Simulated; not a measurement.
# N2H12B2, PBE: a self-consistent calculation at fixed positions

Program: an electronic-structure code (development build), plane waves with its own PAW datasets. The cell is strained, with displaced atoms. It was generated, and needn't be a real material.

## Input

Lengths are in Å, energies in eV and positions fractional. Keys for the starting density, mixing and convergence are left out.

```yaml
crystal:
  lattice:
    - [5.406231, 0.052829, -0.0516]
    - [0.047855, 5.066733, -0.129278]
    - [-0.047688, -0.131897, 4.841682]
  atoms:
    - { symbol: "N", position: [0.98884, 0.231802, 0.326267] }
    - { symbol: "N", position: [0.501802, 0.779157, 0.815388] }
    - { symbol: H, position: [0.006181, 0.45351, 0.335905] }
    - { symbol: H, position: [0.489908, 0.561994, 0.85486] }
    - { symbol: H, position: [0.143327, 0.141869, 0.405181] }
    - { symbol: H, position: [0.366401, 0.855326, 0.896262] }
    - { symbol: H, position: [0.855216, 0.154751, 0.378581] }
    - { symbol: H, position: [0.644389, 0.860336, 0.891629] }
    - { symbol: B, position: [0.987401, 0.188196, 0.993507] }
    - { symbol: B, position: [0.509807, 0.827193, 0.496098] }
    - { symbol: H, position: [0.999752, 0.93397, 0.925682] }
    - { symbol: H, position: [0.490399, 0.041633, 0.446392] }
    - { symbol: H, position: [0.183114, 0.265536, 0.911938] }
    - { symbol: H, position: [0.317836, 0.737394, 0.410513] }
    - { symbol: H, position: [0.803797, 0.253402, 0.903738] }
    - { symbol: H, position: [0.686362, 0.736802, 0.398958] }
kpoints:
  mp_grid: { grid: [4, 4, 4], shift: [0.0, 0.0, 0.5] }
magnetization:
  spin_polarized: false
scf:
  occupations: { method: fermi_dirac }
  lower_state_search: "off"
hamiltonian:
  pseudopotentials: { kind: paw }
  xc: pbe
basis:
  ecutwfc: 420
```

## Result

- Free energy: -1272.3483 eV per cell, -79.5218 eV per atom (its zero depends on the PAW datasets)
- Energy extrapolated to zero smearing: -1272.3483 eV per cell
- Valence electrons: 28
- k-points at the start of the run: 32
- Spin: not polarised

Electrons near each atom are the smooth valence density's integral over a sphere (radii in Å: N 1.02, H 0.66, B 1.15). The spheres may overlap, only waves up to 11 Å⁻¹ are summed, and the values aren't ionic charges.

| Atom | Electrons |
|---|---|
| N 1 | 5.63 |
| N 2 | 5.70 |
| H 3 | 0.76 |
| H 4 | 0.76 |
| H 5 | 0.94 |
| H 6 | 1.20 |
| H 7 | 1.27 |
| H 8 | 1.11 |
| B 9 | 3.66 |
| B 10 | 3.92 |
| H 11 | 0.73 |
| H 12 | 0.86 |
| H 13 | 0.79 |
| H 14 | 0.80 |
| H 15 | 0.86 |
| H 16 | 0.84 |

Long-wave Fourier components of the smooth valence density, as its integral over the cell times exp(-iG·r), in electrons:

| h k l | d, Å | Re | Im |
|---|---|---|---|
| 1 0 0 | 5.405 | -0.11 | 0.64 |
| 0 1 0 | 5.061 | 5.16 | 0.07 |
| 0 0 1 | 4.836 | -0.22 | 0.20 |
| 1 1 0 | 3.729 | -0.21 | -13.4 |
| 1 -1 0 | 3.661 | -0.82 | 13.7 |
| 1 0 -1 | 3.638 | 0.67 | 7.43 |
| 0 1 -1 | 3.592 | 6.57 | -0.73 |
| 1 0 1 | 3.571 | 1.08 | -7.28 |
| 0 1 1 | 3.408 | -6.61 | 0.20 |
| 1 1 -1 | 3.029 | 1.96 | 0.74 |
| 1 -1 1 | 2.955 | 1.73 | -0.06 |
| 1 -1 -1 | 2.884 | 1.77 | -0.12 |
| 1 1 1 | 2.882 | 1.82 | -0.01 |
| 2 0 0 | 2.702 | 8.66 | 0.49 |

This state isn't known to be the ground state.
